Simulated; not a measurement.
# ScInCd2Sb2Te4Sn, a composed functional: a self-consistent calculation at fixed positions

Program: an electronic-structure code (development build), plane waves with its own PAW datasets. The cell is a stack of two films. It was generated, and needn't be a real material.

## Input

Lengths are in Å, energies in eV and positions fractional. Keys for the starting density, mixing and convergence are left out.

```yaml
crystal:
  lattice:
    - [4.738247, -0.045428, -0.073608]
    - [-2.408466, 4.029423, 0.035529]
    - [-0.280016, -0.005599, 17.232361]
  atoms:
    - { symbol: Sc, position: [0.14722, 0.399417, 0.0934] }
    - { symbol: In, position: [0.466899, 0.040647, 0.23802] }
    - { symbol: Cd, position: [0.394881, 0.989947, 0.03399] }
    - { symbol: Cd, position: [0.741677, 0.736704, 0.177595] }
    - { symbol: Sb, position: [0.298088, 0.563711, 0.640575] }
    - { symbol: Sb, position: [0.323208, 0.588169, 0.930221] }
    - { symbol: Te, position: [0.031958, 0.992987, 0.740517] }
    - { symbol: Te, position: [0.685772, 0.267253, 0.810829] }
    - { symbol: Sn, position: [0.963417, 0.882066, 0.43207] }
    - { symbol: Te, position: [0.306382, 0.559212, 0.318978] }
    - { symbol: Te, position: [0.658503, 0.208216, 0.516333] }
kpoints:
  mp_grid: { grid: [5, 5, 1], shift: [0.5, 0.0, 0.5] }
magnetization:
  spin_polarized: false
scf:
  occupations: { method: fermi_dirac }
  lower_state_search: "off"
hamiltonian:
  pseudopotentials: { kind: paw }
  xc:
    exchange: { pbe: { weight: 1.0, kappa: 0.861, mu: 0.2223 } }
    correlation: lda
basis:
  ecutwfc: 420
```

## Result

- Free energy: -71786.2435 eV per cell, -6526.0221 eV per atom (its zero depends on the PAW datasets)
- Energy extrapolated to zero smearing: -71786.1238 eV per cell
- Valence electrons: 172
- k-points at the start of the run: 13
- Spin: not polarised

Electrons near each atom are the smooth valence density's integral over a sphere (radii in Å: Sc 1.40, In 1.40, Cd 1.40, Sb 1.40, Te 1.40, Sn 1.40). The spheres may overlap, only waves up to 11 Å⁻¹ are summed, and the values aren't ionic charges.

| Atom | Electrons |
|---|---|
| Sc 1 | 9.57 |
| In 2 | 11.71 |
| Cd 3 | 18.97 |
| Cd 4 | 18.92 |
| Sb 5 | 12.96 |
| Sb 6 | 13.13 |
| Te 7 | 14.10 |
| Te 8 | 14.08 |
| Sn 9 | 12.10 |
| Te 10 | 14.30 |
| Te 11 | 14.10 |

Long-wave Fourier components of the smooth valence density, as its integral over the cell times exp(-iG·r), in electrons:

| h k l | d, Å | Re | Im |
|---|---|---|---|
| 0 0 1 | 17.226 | 12.1 | -11.0 |
| 0 0 2 | 8.613 | -8.11 | -10.3 |
| 0 0 3 | 5.742 | -6.03 | -9.34 |
| 0 0 4 | 4.306 | 17.6 | 0.43 |
| 1 -1 0 | 4.112 | -9.35 | 10.7 |
| 1 0 0 | 4.043 | -19.8 | -12.7 |
| 1 -1 -1 | 4.024 | -9.84 | 8.44 |
| 0 1 0 | 4.006 | 7.76 | 8.52 |
| 1 -1 1 | 3.975 | -6.16 | -5.59 |
| 1 0 -1 | 3.960 | -16.2 | -24.5 |
| 1 0 1 | 3.912 | -13.4 | -1.73 |
| 0 1 -1 | 3.903 | -19.4 | 7.21 |
| 0 1 1 | 3.901 | 23.3 | 3.38 |
| 1 -1 -2 | 3.750 | -24.1 | 1.93 |

This state isn't known to be the ground state.
